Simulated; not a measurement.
# Mo2O6Y2, PBEsol +U: a self-consistent calculation at fixed positions

Program: an electronic-structure code (development build), plane waves with its own PAW datasets. The cell is a known structure type with other elements put in, at an estimated volume. It was generated, and needn't be a real material.

## Input

Lengths are in Å, energies in eV and positions fractional. Keys for the starting density, mixing and convergence are left out.

```yaml
crystal:
  lattice:
    - [4.13181855, 0.0, 0.0]
    - [0.0, 4.13181855, 0.0]
    - [0.0, 0.0, 8.26363709]
  atoms:
    - { symbol: Mo, position: [0.0, 0.0, 0.0], spin: 3.0 }
    - { symbol: Mo, position: [0.0, 0.0, 0.5], spin: 3.0 }
    - { symbol: O, position: [0.5, 0.0, 0.0] }
    - { symbol: O, position: [0.5, 0.0, 0.5] }
    - { symbol: O, position: [0.0, 0.5, 0.0] }
    - { symbol: O, position: [0.0, 0.5, 0.5] }
    - { symbol: O, position: [0.0, 0.0, 0.25] }
    - { symbol: O, position: [0.0, 0.0, 0.75] }
    - { symbol: "Y", position: [0.5, 0.5, 0.25] }
    - { symbol: "Y", position: [0.5, 0.5, 0.75] }
kpoints:
  mp_grid: { grid: [4, 4, 2], shift: [0.5, 0.5, 0.0] }
magnetization:
  spin_polarized: true
scf:
  occupations: { method: gaussian, width: 0.0119 }
hamiltonian:
  pseudopotentials: { kind: paw }
  xc: pbesol
  hubbard:
    projectors: all-electron-ortho-atomic
    sites: [{ species: Mo, l: d, u_eff: 1.49 }]
basis:
  ecutwfc: 420
```

## Result

- Free energy: -20751.8981 eV per cell, -2075.1898 eV per atom (its zero depends on the PAW datasets)
- Energy extrapolated to zero smearing: -20751.8976 eV per cell
- Valence electrons: 86
- k-points at the start of the run: 16 (the crystal's symmetry wasn't imposed)
- Spin: collinear
- Total spin moment of the cell: about -0.4 μB

Electrons near each atom are the smooth valence density's integral over a sphere (radii in Å: Mo 1.40, O 0.95, Y 1.40). The spheres may overlap, only waves up to 11 Å⁻¹ are summed, and the values aren't ionic charges. The spin moments are the program's own, from other spheres that don't overlap.

| Atom | Electrons | Spin moment, μB |
|---|---|---|
| Mo 1 | 13.00 | 1.37 |
| Mo 2 | 13.00 | -1.41 |
| O 3 | 5.65 | 0.06 |
| O 4 | 5.65 | -0.05 |
| O 5 | 5.65 | 0.06 |
| O 6 | 5.65 | -0.05 |
| O 7 | 5.64 | 0.01 |
| O 8 | 5.64 | 0.01 |
| Y 9 | 8.51 | -0.09 |
| Y 10 | 8.51 | -0.09 |

Long-wave Fourier components of the smooth valence density, as its integral over the cell times exp(-iG·r), in electrons:

| h k l | d, Å | Re | Im |
|---|---|---|---|
| 0 1 0 | 4.132 | 16.4 | 0.00 |
| 1 0 0 | 4.132 | 16.4 | 0.00 |
| 0 0 2 | 4.132 | 16.4 | 0.00 |
| 1 1 0 | 2.922 | 16.0 | 0.00 |
| 1 -1 0 | 2.922 | 16.0 | 0.00 |
| 0 1 2 | 2.922 | 16.1 | 0.00 |
| 0 1 -2 | 2.922 | 16.1 | 0.00 |
| 1 0 2 | 2.922 | 16.1 | 0.00 |
| 1 0 -2 | 2.922 | 16.1 | 0.00 |
| 0 0 3 | 2.755 | -0.03 | 0.00 |
| 1 1 2 | 2.385 | -18.2 | 0.00 |
| 1 1 -2 | 2.385 | -18.2 | 0.00 |
| 1 -1 2 | 2.385 | -18.2 | 0.00 |
| 1 -1 -2 | 2.385 | -18.2 | 0.00 |

This state isn't known to be the ground state.
